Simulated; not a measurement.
# B2Fe2O6, PBE: a self-consistent calculation at fixed positions

Program: an electronic-structure code (development build), plane waves with its own PAW datasets. The cell is strained, with displaced atoms. It was generated, and needn't be a real material.

## Input

Lengths are in Å, energies in eV and positions fractional. Keys for the starting density, mixing and convergence are left out.

```yaml
crystal:
  lattice:
    - [2.420609, 4.19604, 0.180856]
    - [-2.240903, 4.092287, 0.149724]
    - [-0.02739, -2.563458, 4.625162]
  atoms:
    - { symbol: B, position: [0.228421, 0.270196, 0.730469] }
    - { symbol: B, position: [0.770407, 0.754468, 0.265198] }
    - { symbol: Fe, position: [0.997737, 0.999874, 0.997333] }
    - { symbol: Fe, position: [0.491476, 0.470816, 0.470093] }
    - { symbol: O, position: [0.535498, 0.985456, 0.78861] }
    - { symbol: O, position: [0.257863, 0.591036, 0.746665] }
    - { symbol: O, position: [0.974065, 0.27032, 0.740373] }
    - { symbol: O, position: [0.465643, 0.014777, 0.257677] }
    - { symbol: O, position: [0.700707, 0.430098, 0.230335] }
    - { symbol: O, position: [0.042375, 0.786642, 0.261748] }
kpoints:
  mp_grid: { grid: [5, 5, 4], shift: [0.0, 0.0, 0.5] }
magnetization:
  spin_polarized: false
scf:
  occupations: { method: fermi_dirac }
  lower_state_search: "off"
hamiltonian:
  pseudopotentials: { kind: paw }
  xc: pbe
basis:
  ecutwfc: 420
```

## Result

- Free energy: -12676.1089 eV per cell, -1267.6109 eV per atom (its zero depends on the PAW datasets)
- Energy extrapolated to zero smearing: -12675.9707 eV per cell
- Valence electrons: 74
- k-points at the start of the run: 50
- Spin: not polarised

Electrons near each atom are the smooth valence density's integral over a sphere (radii in Å: B 1.15, Fe 1.40, O 0.95). The spheres may overlap, only waves up to 11 Å⁻¹ are summed, and the values aren't ionic charges.

| Atom | Electrons |
|---|---|
| B 1 | 5.22 |
| B 2 | 4.54 |
| Fe 3 | 15.95 |
| Fe 4 | 16.14 |
| O 5 | 5.75 |
| O 6 | 5.74 |
| O 7 | 5.93 |
| O 8 | 5.85 |
| O 9 | 5.71 |
| O 10 | 5.82 |

Long-wave Fourier components of the smooth valence density, as its integral over the cell times exp(-iG·r), in electrons:

| h k l | d, Å | Re | Im |
|---|---|---|---|
| 0 0 1 | 4.723 | 0.70 | -2.31 |
| 1 0 0 | 4.024 | -1.41 | -1.24 |
| 1 1 -1 | 3.882 | -1.20 | 1.60 |
| 0 1 0 | 3.866 | 1.89 | -1.85 |
| 1 1 0 | 3.702 | 20.5 | 3.18 |
| 1 0 -1 | 3.495 | 14.4 | -2.12 |
| 0 1 -1 | 3.429 | 17.9 | 1.35 |
| 1 0 1 | 2.760 | 26.2 | 5.17 |
| 0 1 1 | 2.688 | 26.1 | 2.35 |
| 1 1 -2 | 2.587 | 24.6 | 1.06 |
| 1 1 1 | 2.431 | 0.95 | -6.02 |
| 2 1 -1 | 2.417 | 7.17 | 2.09 |
| 0 0 2 | 2.362 | -4.24 | 5.01 |
| 1 -1 0 | 2.329 | 10.1 | -1.49 |

This state isn't known to be the ground state.
